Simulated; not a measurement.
# I2, a composed functional: a self-consistent calculation at fixed positions

Program: an electronic-structure code (development build), plane waves with its own PAW datasets. The cell is a crystal's, with a point defect. It was generated, and needn't be a real material.

## Input

Lengths are in Å, energies in eV and positions fractional. Keys for the starting density, mixing and convergence are left out.

```yaml
crystal:
  lattice:
    - [0.022263, 4.066723, 0.009068]
    - [4.071724, 0.022263, 0.004109]
    - [2.039674, 2.028344, -7.172019]
  atoms:
    - { symbol: I, position: [0.347585, 0.349678, 0.270133] }
    - { symbol: I, position: [0.614873, 0.615208, 0.730927] }
kpoints:
  mp_grid: { grid: [5, 5, 3], shift: [0.5, 0.0, 0.5] }
magnetization:
  spin_polarized: false
scf:
  occupations: { method: fermi_dirac, width: 0.0742 }
  lower_state_search: "off"
hamiltonian:
  pseudopotentials: { kind: paw }
  xc: { exchange: pbe, correlation: lyp }
basis:
  ecutwfc: 420
```

## Result

- Free energy: -15016.5351 eV per cell, -7508.2675 eV per atom (its zero depends on the PAW datasets)
- Energy extrapolated to zero smearing: -15016.4700 eV per cell
- Valence electrons: 34
- k-points at the start of the run: 38
- Spin: not polarised

Electrons near each atom are the smooth valence density's integral over a sphere (radii in Å: I 1.40). The spheres may overlap, only waves up to 11 Å⁻¹ are summed, and the values aren't ionic charges.

| Atom | Electrons |
|---|---|
| I 1 | 14.85 |
| I 2 | 14.85 |

Long-wave Fourier components of the smooth valence density, as its integral over the cell times exp(-iG·r), in electrons:

| h k l | d, Å | Re | Im |
|---|---|---|---|
| 0 0 1 | 7.178 | -3.74 | 0.01 |
| 0 1 0 | 3.919 | -16.2 | -1.80 |
| 1 0 0 | 3.917 | -16.1 | -1.91 |
| 0 1 1 | 3.915 | -15.8 | -1.69 |
| 1 0 1 | 3.908 | -15.8 | -1.82 |
| 0 0 2 | 3.589 | -22.3 | 0.15 |
| 1 0 -1 | 3.106 | 16.8 | 2.05 |
| 0 1 -1 | 3.104 | 16.8 | 1.92 |
| 0 1 2 | 3.098 | 17.1 | 1.77 |
| 1 0 2 | 3.092 | 17.0 | 1.90 |
| 1 1 1 | 2.893 | 19.0 | 4.34 |
| 1 -1 0 | 2.862 | 19.3 | 0.15 |
| 1 1 0 | 2.688 | -1.82 | -0.42 |
| 1 1 2 | 2.679 | -2.52 | -0.57 |

This state isn't known to be the ground state.
